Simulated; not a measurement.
# Hg3S2O7, a composed functional: a self-consistent calculation at fixed positions

Program: an electronic-structure code (development build), plane waves with its own PAW datasets. The cell is a known structure type with other elements put in, at an estimated volume. It was generated, and needn't be a real material.

## Input

Lengths are in Å, energies in eV and positions fractional. Keys for the starting density, mixing and convergence are left out.

```yaml
crystal:
  lattice:
    - [0.0, 3.836962, 0.0]
    - [3.836962, 0.0, 0.0]
    - [1.918481, 1.918481, -10.135111]
  atoms:
    - { symbol: Hg, position: [0.5, 0.5, 0.0] }
    - { symbol: Hg, position: [0.3144, 0.3144, 0.3712] }
    - { symbol: Hg, position: [0.6856, 0.6856, 0.6288] }
    - { symbol: S, position: [0.0972, 0.0972, 0.8056] }
    - { symbol: S, position: [0.9028, 0.9028, 0.1944] }
    - { symbol: O, position: [0.0, 0.0, 0.0] }
    - { symbol: O, position: [0.1952, 0.1952, 0.6096] }
    - { symbol: O, position: [0.8048, 0.8048, 0.3904] }
    - { symbol: O, position: [0.5961, 0.0961, 0.8078] }
    - { symbol: O, position: [0.0961, 0.5961, 0.8078] }
    - { symbol: O, position: [0.4039, 0.9039, 0.1922] }
    - { symbol: O, position: [0.9039, 0.4039, 0.1922] }
kpoints:
  mp_grid: { grid: [5, 5, 2], shift: [0.0, 0.0, 0.0] }
magnetization:
  spin_polarized: false
scf:
  occupations: { method: fermi_dirac }
  lower_state_search: "off"
hamiltonian:
  pseudopotentials: { kind: paw }
  xc: { exchange: r2scan, correlation: pbe }
basis:
  ecutwfc: 500
```

## Result

- Free energy: -47251.0617 eV per cell, -3937.5885 eV per atom (its zero depends on the PAW datasets)
- Energy extrapolated to zero smearing: -47251.0425 eV per cell
- Valence electrons: 114
- k-points at the start of the run: 18
- Spin: not polarised

Electrons near each atom are the smooth valence density's integral over a sphere (radii in Å: Hg 1.40, S 1.32, O 0.95). The spheres may overlap, only waves up to 11 Å⁻¹ are summed, and the values aren't ionic charges.

| Atom | Electrons |
|---|---|
| Hg 1 | 18.19 |
| Hg 2 | 18.23 |
| Hg 3 | 18.23 |
| S 4 | 5.66 |
| S 5 | 5.66 |
| O 6 | 5.61 |
| O 7 | 5.52 |
| O 8 | 5.52 |
| O 9 | 5.65 |
| O 10 | 5.65 |
| O 11 | 5.65 |
| O 12 | 5.65 |

Long-wave Fourier components of the smooth valence density, as its integral over the cell times exp(-iG·r), in electrons:

| h k l | d, Å | Re | Im |
|---|---|---|---|
| 0 0 1 | 10.135 | 1.63 | 0.00 |
| 0 0 2 | 5.068 | -0.07 | 0.00 |
| 0 1 0 | 3.770 | -12.4 | 0.00 |
| 0 1 1 | 3.770 | -12.4 | 0.00 |
| 1 0 0 | 3.770 | -12.4 | 0.00 |
| 1 0 1 | 3.770 | -12.4 | 0.00 |
| 0 0 3 | 3.378 | 21.9 | 0.00 |
| 0 1 -1 | 3.337 | 7.02 | 0.00 |
| 1 0 -1 | 3.337 | 7.02 | 0.00 |
| 0 1 2 | 3.337 | 7.02 | 0.00 |
| 1 0 2 | 3.337 | 7.02 | 0.00 |
| 0 1 3 | 2.787 | -24.1 | 0.00 |
| 0 1 -2 | 2.787 | -24.1 | 0.00 |
| 1 0 3 | 2.787 | -24.1 | 0.00 |

This state isn't known to be the ground state.
